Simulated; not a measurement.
# Ge2Mn2Yb, revPBE: a self-consistent calculation at fixed positions

Program: an electronic-structure code (development build), plane waves with its own PAW datasets. The cell is a slab in vacuum. It was generated, and needn't be a real material.

## Input

Lengths are in Å, energies in eV and positions fractional. Keys for the starting density, mixing and convergence are left out.

```yaml
crystal:
  lattice:
    - [6.011467, 0.0, 0.0]
    - [1.398878, 3.734947, 0.0]
    - [0.0, 0.0, 19.77192018]
  atoms:
    - { symbol: Ge, position: [0.026691, 0.422189, 0.50607961] }
    - { symbol: Ge, position: [0.725621, 0.609932, 0.46780958] }
    - { symbol: Mn, position: [0.32159, 0.874797, 0.52669522], spin: 4.5 }
    - { symbol: Mn, position: [0.454751, 0.285176, 0.42990261], spin: 4.5 }
    - { symbol: Yb, position: [0.822279, 0.024148, 0.5700974], spin: 1.0 }
kpoints:
  mp_grid: { grid: [3, 5, 1], shift: [0.0, 0.5, 0.0] }
magnetization:
  spin_polarized: true
scf:
  occupations: { method: fermi_dirac }
hamiltonian:
  pseudopotentials: { kind: paw }
  xc: revpbe
efield:
  axis: 3
  dipole_correction: true
  amplitude: -0.108
basis:
  ecutwfc: 420
```

## Result

- Free energy: -30199.8336 eV per cell, -6039.9667 eV per atom (its zero depends on the PAW datasets)
- Energy extrapolated to zero smearing: -30199.7267 eV per cell
- Valence electrons: 82
- k-points at the start of the run: 8
- Spin: collinear
- Total spin moment of the cell: about 7.9 μB

Electrons near each atom are the smooth valence density's integral over a sphere (radii in Å: Ge 1.40, Mn 1.40, Yb 1.40). The spheres may overlap, only waves up to 11 Å⁻¹ are summed, and the values aren't ionic charges. The spin moments are the program's own, from other spheres that don't overlap.

| Atom | Electrons | Spin moment, μB |
|---|---|---|
| Ge 1 | 14.00 | -0.01 |
| Ge 2 | 13.84 | -0.02 |
| Mn 3 | 14.20 | 3.37 |
| Mn 4 | 13.94 | 3.86 |
| Yb 5 | 22.22 | 0.03 |

Long-wave Fourier components of the smooth valence density, as its integral over the cell times exp(-iG·r), in electrons:

| h k l | d, Å | Re | Im |
|---|---|---|---|
| 0 0 1 | 19.772 | -77.0 | 4.01 |
| 0 0 2 | 9.886 | 63.2 | -7.07 |
| 0 0 3 | 6.591 | -44.3 | 8.64 |
| 1 0 0 | 5.630 | 1.09 | 13.3 |
| 1 0 1 | 5.414 | -6.40 | -2.67 |
| 1 0 -1 | 5.414 | 3.34 | -20.8 |
| 0 0 4 | 4.943 | 24.2 | -8.62 |
| 1 0 2 | 4.892 | 10.7 | -8.66 |
| 1 0 -2 | 4.892 | -5.29 | 23.4 |
| 1 0 3 | 4.281 | -12.5 | 18.1 |
| 1 0 -3 | 4.281 | 3.84 | -20.7 |
| 0 0 5 | 3.954 | -6.81 | 7.29 |
| 1 1 0 | 3.783 | -2.32 | 2.83 |
| 0 1 0 | 3.735 | 5.91 | -4.03 |

A later search on this cell and these settings reached a state 22 meV per atom lower, so the state above isn't the ground state.
